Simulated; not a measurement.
# S2Br8Ta4, r2SCAN: a self-consistent calculation at fixed positions

Program: an electronic-structure code (development build), plane waves with its own PAW datasets. The cell is a known structure type with other elements put in, at an estimated volume. It was generated, and needn't be a real material.

## Input

Lengths are in Å, energies in eV and positions fractional. Keys for the starting density, mixing and convergence are left out.

```yaml
crystal:
  lattice:
    - [0.0, 6.281924, 0.0]
    - [7.465452, -3.140962, 0.0]
    - [0.966864, 0.0, -6.830304]
  atoms:
    - { symbol: S, position: [0.9336, 0.0, 0.75] }
    - { symbol: S, position: [0.0664, 0.0, 0.25] }
    - { symbol: Br, position: [0.30485, 0.8225, 0.9248] }
    - { symbol: Br, position: [0.48235, 0.1775, 0.5752] }
    - { symbol: Br, position: [0.69515, 0.1775, 0.0752] }
    - { symbol: Br, position: [0.51765, 0.8225, 0.4248] }
    - { symbol: Br, position: [0.13941, 0.44102, 0.6807] }
    - { symbol: Br, position: [0.69839, 0.55898, 0.8193] }
    - { symbol: Br, position: [0.86059, 0.55898, 0.3193] }
    - { symbol: Br, position: [0.30161, 0.44102, 0.1807] }
    - { symbol: Ta, position: [0.31489, 0.21498, 0.92196] }
    - { symbol: Ta, position: [0.09991, 0.78502, 0.57804] }
    - { symbol: Ta, position: [0.68511, 0.78502, 0.07804] }
    - { symbol: Ta, position: [0.90009, 0.21498, 0.42196] }
kpoints:
  mp_grid: { grid: [3, 3, 3], shift: [0.0, 0.0, 0.0] }
magnetization:
  spin_polarized: false
scf:
  occupations: { method: methfessel_paxton, width: 0.1124 }
  lower_state_search: "off"
hamiltonian:
  pseudopotentials: { kind: paw }
  xc: r2scan
basis:
  ecutwfc: 500
```

## Result

- Free energy: -63935.7450 eV per cell, -4566.8389 eV per atom (its zero depends on the PAW datasets)
- Energy extrapolated to zero smearing: -63935.7433 eV per cell
- Valence electrons: 120
- k-points at the start of the run: 10
- Spin: not polarised

Electrons near each atom are the smooth valence density's integral over a sphere (radii in Å: S 1.32, Br 1.40, Ta 1.40). The spheres may overlap, only waves up to 11 Å⁻¹ are summed, and the values aren't ionic charges.

| Atom | Electrons |
|---|---|
| S 1 | 5.32 |
| S 2 | 5.32 |
| Br 3 | 6.18 |
| Br 4 | 6.18 |
| Br 5 | 6.18 |
| Br 6 | 6.18 |
| Br 7 | 6.17 |
| Br 8 | 6.17 |
| Br 9 | 6.17 |
| Br 10 | 6.17 |
| Ta 11 | 10.85 |
| Ta 12 | 10.85 |
| Ta 13 | 10.85 |
| Ta 14 | 10.85 |

Long-wave Fourier components of the smooth valence density, as its integral over the cell times exp(-iG·r), in electrons:

| h k l | d, Å | Re | Im |
|---|---|---|---|
| 0 1 0 | 7.392 | 8.55 | 0.00 |
| 1 0 0 | 5.782 | 6.33 | 0.00 |
| 1 -1 0 | 5.782 | 6.33 | 0.00 |
| 1 0 1 | 4.537 | -5.20 | 0.00 |
| 1 -1 -1 | 4.537 | 5.20 | 0.00 |
| 1 0 -1 | 4.298 | -29.2 | 0.00 |
| 1 -1 1 | 4.298 | 29.2 | 0.00 |
| 1 1 0 | 3.877 | -3.31 | 0.00 |
| 1 -2 0 | 3.877 | -3.31 | 0.00 |
| 0 2 0 | 3.696 | -20.0 | 0.00 |
| 1 1 1 | 3.544 | -18.5 | 0.00 |
| 1 -2 -1 | 3.544 | 18.5 | 0.00 |
| 0 0 2 | 3.415 | 9.33 | 0.00 |
| 0 1 2 | 3.280 | 18.4 | 0.00 |

This state isn't known to be the ground state.
